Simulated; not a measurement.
# Yb2La2Sn2, r2SCAN0: a self-consistent calculation at fixed positions

Program: an electronic-structure code (development build), plane waves with its own PAW datasets. The cell is a known structure type with other elements put in, at an estimated volume. It was generated, and needn't be a real material.

## Input

Lengths are in Å, energies in eV and positions fractional. Keys for the starting density, mixing and convergence are left out.

```yaml
crystal:
  lattice:
    - [2.551391, 4.419137, 0.0]
    - [-2.551391, 4.419137, 0.0]
    - [0.0, 0.0, 8.205722]
  atoms:
    - { symbol: Yb, position: [0.0, 0.0, 0.25] }
    - { symbol: Yb, position: [0.0, 0.0, 0.75] }
    - { symbol: La, position: [0.3333, 0.3334, 0.0619] }
    - { symbol: La, position: [0.6666, 0.6667, 0.5619] }
    - { symbol: Sn, position: [0.3333, 0.3334, 0.4778] }
    - { symbol: Sn, position: [0.6666, 0.6667, 0.9778] }
kpoints:
  mp_grid: { grid: [3, 3, 1], shift: [0, 0, 0] }
magnetization:
  spin_polarized: false
scf:
  occupations: { method: fermi_dirac, width: 0.0475 }
hamiltonian:
  pseudopotentials: { kind: paw }
  xc: r2scan0
basis:
  ecutwfc: 500
```

## Result

The hybrid ran on the mesh above. Its free energy and density were then corrected to a 4×4×3 mesh, by adding the change that an r2SCAN run showed between the two meshes.

- Free energy: -52210.0038 eV per cell, -8701.6673 eV per atom (its zero depends on the PAW datasets)
- Valence electrons: 98
- k-points at the start of the run: 4
- Spin: not polarised

Electrons near each atom are the smooth valence density's integral over a sphere (radii in Å: Yb 1.40, La 1.40, Sn 1.40). The spheres may overlap, only waves up to 11 Å⁻¹ are summed, and the values aren't ionic charges.

| Atom | Electrons |
|---|---|
| Yb 1 | 22.08 |
| Yb 2 | 22.08 |
| La 3 | 8.28 |
| La 4 | 8.28 |
| Sn 5 | 12.45 |
| Sn 6 | 12.45 |

Long-wave Fourier components of the smooth valence density, as its integral over the cell times exp(-iG·r), in electrons:

| h k l | d, Å | Re | Im |
|---|---|---|---|
| 0 1 0 | 4.419 | 22.1 | 0.01 |
| 1 0 0 | 4.419 | 22.1 | -0.01 |
| 1 1 0 | 4.419 | 22.1 | 0.00 |
| 0 0 2 | 4.103 | -9.74 | -2.85 |
| 0 1 1 | 3.891 | -6.11 | 8.04 |
| 0 1 -1 | 3.891 | 6.11 | 8.04 |
| 1 0 1 | 3.891 | -6.11 | 8.04 |
| 1 0 -1 | 3.891 | 6.11 | 8.04 |
| 1 1 1 | 3.891 | 6.13 | -8.04 |
| 1 1 -1 | 3.891 | -6.13 | -8.04 |
| 0 1 2 | 3.007 | -43.7 | 0.51 |
| 0 1 -2 | 3.007 | -43.7 | -0.50 |
| 1 0 2 | 3.007 | -43.7 | 0.50 |
| 1 0 -2 | 3.007 | -43.7 | -0.51 |

This state isn't known to be the ground state.
